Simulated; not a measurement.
# Ni2Pd2As2, a composed functional: a self-consistent calculation at fixed positions

Program: an electronic-structure code (development build), plane waves with its own PAW datasets. The cell is a known structure type with other elements put in, at an estimated volume. It was generated, and needn't be a real material.

## Input

Lengths are in Å, energies in eV and positions fractional. Keys for the starting density, mixing and convergence are left out.

```yaml
crystal:
  lattice:
    - [3.609815, 0.0, 0.0]
    - [0.0, 3.609815, 0.0]
    - [0.0, 0.0, 6.238449]
  atoms:
    - { symbol: Ni, position: [0.0, 0.0, 0.0] }
    - { symbol: Ni, position: [0.5, 0.5, 0.0] }
    - { symbol: Pd, position: [0.0, 0.5, 0.75] }
    - { symbol: Pd, position: [0.5, 0.0, 0.25] }
    - { symbol: As, position: [0.0, 0.5, 0.357] }
    - { symbol: As, position: [0.5, 0.0, 0.643] }
kpoints:
  mp_grid: { grid: [5, 5, 3], shift: [0.5, 0.5, 0.5] }
magnetization:
  spin_polarized: false
scf:
  occupations: { method: fermi_dirac, width: 0.0206 }
  lower_state_search: "off"
hamiltonian:
  pseudopotentials: { kind: paw }
  xc: { exchange: r2scan, correlation: pbesol }
basis:
  ecutwfc: 500
```

## Result

- Free energy: -35426.3754 eV per cell, -5904.3959 eV per atom (its zero depends on the PAW datasets)
- Energy extrapolated to zero smearing: -35426.3682 eV per cell
- Valence electrons: 102
- k-points at the start of the run: 12
- Spin: not polarised

Electrons near each atom are the smooth valence density's integral over a sphere (radii in Å: Ni 1.38, Pd 1.40, As 1.40). The spheres may overlap, only waves up to 11 Å⁻¹ are summed, and the values aren't ionic charges.

| Atom | Electrons |
|---|---|
| Ni 1 | 18.06 |
| Ni 2 | 18.06 |
| Pd 3 | 17.79 |
| Pd 4 | 17.79 |
| As 5 | 14.15 |
| As 6 | 14.15 |

Long-wave Fourier components of the smooth valence density, as the integral over the cell of the density times exp(-iG·r), in electrons:

| h k l | d, Å | Re | Im |
|---|---|---|---|
| 0 0 1 | 6.238 | 16.8 | 0.00 |
| 0 1 1 | 3.124 | 0.00 | -7.97 |
| 0 1 -1 | 3.124 | 0.00 | 7.97 |
| 1 0 1 | 3.124 | 0.00 | 7.97 |
| 1 0 -1 | 3.124 | 0.00 | -7.97 |
| 0 0 2 | 3.119 | -0.83 | 0.00 |
| 1 1 0 | 2.553 | -13.0 | 0.00 |
| 1 -1 0 | 2.553 | -13.0 | 0.00 |
| 1 1 1 | 2.362 | 34.3 | 0.00 |
| 1 1 -1 | 2.362 | 34.3 | 0.00 |
| 1 -1 1 | 2.362 | 34.3 | 0.00 |
| 1 -1 -1 | 2.362 | 34.3 | 0.00 |
| 0 1 2 | 2.360 | 0.00 | -16.2 |
| 0 1 -2 | 2.360 | 0.00 | 16.2 |

This state isn't known to be the ground state. Spin polarisation was switched off, and a magnetic state may lie much lower.
